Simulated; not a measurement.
# O2, r2SCAN: a self-consistent calculation at fixed positions

Program: an electronic-structure code (development build), plane waves with its own PAW datasets. The system is an isolated atom, molecule or cluster in a periodic box.

## Input

Lengths are in Å, energies in eV and positions fractional. Keys for the starting density, mixing and convergence are left out.

```yaml
crystal:
  lattice:
    - [9.310988, 0.0, 0.0]
    - [0.0, 10.369181, 0.0]
    - [0.0, 0.0, 8.984061]
  atoms:
    - { symbol: O, position: [0.93037, 0.722537, 0.607104] }
    - { symbol: O, position: [0.00778, 0.619211, 0.593215] }
kpoints:
  mp_grid: { grid: [1, 1, 1], shift: [0.0, 0.0, 0.0] }
magnetization:
  spin_polarized: false
scf:
  occupations: { method: fermi_dirac }
  lower_state_search: "off"
hamiltonian:
  pseudopotentials: { kind: paw }
  xc: r2scan
basis:
  ecutwfc: 500
```

## Result

- Free energy: -1130.3037 eV per cell, -565.1519 eV per atom (its zero depends on the PAW datasets)
- Energy extrapolated to zero smearing: -1130.1651 eV per cell
- Valence electrons: 12
- k-points at the start of the run: 1
- Spin: not polarised

Electrons near each atom are the smooth valence density's integral over a sphere (radii in Å: O 0.95). The spheres may overlap, only waves up to 11 Å⁻¹ are summed, and the values aren't ionic charges.

| Atom | Electrons |
|---|---|
| O 1 | 5.64 |
| O 2 | 5.64 |

Long-wave Fourier components of the smooth valence density, as its integral over the cell times exp(-iG·r), in electrons:

| h k l | d, Å | Re | Im |
|---|---|---|---|
| 0 1 0 | 10.369 | -5.25 | 9.68 |
| 1 0 0 | 9.311 | 11.0 | 2.16 |
| 0 0 1 | 8.984 | -9.29 | 6.76 |
| 1 1 0 | 6.928 | -7.10 | 8.58 |
| 1 -1 0 | 6.928 | -2.81 | -8.98 |
| 0 1 1 | 6.790 | -1.37 | -10.3 |
| 0 1 -1 | 6.790 | 9.66 | -4.60 |
| 1 0 1 | 6.465 | -9.83 | 4.57 |
| 1 0 -1 | 6.465 | -7.21 | -7.78 |
| 1 1 1 | 5.486 | 0.66 | -10.6 |
| 1 1 -1 | 5.486 | 10.4 | -2.65 |
| 1 -1 1 | 5.486 | 7.45 | 5.53 |
| 1 -1 -1 | 5.486 | -2.81 | 8.30 |
| 0 2 0 | 5.185 | -4.58 | -7.05 |

This state isn't known to be the ground state.
